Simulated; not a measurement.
# Ir3SmB2, r2SCAN: a self-consistent calculation at fixed positions

Program: an electronic-structure code (development build), plane waves with its own PAW datasets. The cell is a known structure type with other elements put in, at an estimated volume. It was generated, and needn't be a real material.

## Input

Lengths are in Å, energies in eV and positions fractional. Keys for the starting density, mixing and convergence are left out.

```yaml
crystal:
  lattice:
    - [2.755693, 4.772996, 0.0]
    - [-2.755693, 4.772996, 0.0]
    - [0.0, 0.0, 3.103598]
  atoms:
    - { symbol: Ir, position: [0.5, 0.5, 0.5] }
    - { symbol: Ir, position: [0.5, 0.0, 0.5] }
    - { symbol: Ir, position: [0.0, 0.5, 0.5] }
    - { symbol: Sm, position: [0.0, 0.0, 0.0] }
    - { symbol: B, position: [0.3333, 0.3334, 0.0] }
    - { symbol: B, position: [0.6666, 0.6667, 0.0] }
kpoints:
  mp_grid: { grid: [4, 4, 6], shift: [0.0, 0.0, 0.5] }
magnetization:
  spin_polarized: false
scf:
  occupations: { method: fermi_dirac, width: 0.0122 }
  lower_state_search: standard
hamiltonian:
  pseudopotentials: { kind: paw }
  xc: r2scan
basis:
  ecutwfc: 500
```

## Result

- Free energy: -44416.5530 eV per cell, -7402.7588 eV per atom (its zero depends on the PAW datasets)
- Energy extrapolated to zero smearing: -44416.5495 eV per cell
- Valence electrons: 73
- k-points at the start of the run: 48 (the crystal's symmetry wasn't imposed)
- Spin: not polarised

Electrons near each atom are the smooth valence density's integral over a sphere (radii in Å: Ir 1.40, Sm 1.40, B 1.15). The spheres may overlap, only waves up to 11 Å⁻¹ are summed, and the values aren't ionic charges.

| Atom | Electrons |
|---|---|
| Ir 1 | 16.34 |
| Ir 2 | 16.33 |
| Ir 3 | 16.33 |
| Sm 4 | 13.79 |
| B 5 | 3.14 |
| B 6 | 3.14 |

Long-wave Fourier components of the smooth valence density, as its integral over the cell times exp(-iG·r), in electrons:

| h k l | d, Å | Re | Im |
|---|---|---|---|
| 0 1 0 | 4.773 | -3.65 | 0.00 |
| 1 0 0 | 4.773 | -3.65 | 0.00 |
| 1 1 0 | 4.773 | -3.64 | 0.00 |
| 0 0 1 | 3.104 | -19.1 | 0.00 |
| 1 -1 0 | 2.756 | 0.91 | 0.00 |
| 1 2 0 | 2.756 | 0.91 | 0.00 |
| 2 1 0 | 2.756 | 0.91 | 0.00 |
| 0 1 1 | 2.602 | 14.9 | 0.00 |
| 0 1 -1 | 2.602 | 14.9 | 0.00 |
| 1 0 1 | 2.602 | 14.9 | 0.00 |
| 1 0 -1 | 2.602 | 14.9 | 0.00 |
| 1 1 1 | 2.602 | 14.9 | 0.00 |
| 1 1 -1 | 2.602 | 14.9 | 0.00 |
| 0 2 0 | 2.386 | 28.4 | 0.00 |

This state isn't known to be the ground state.
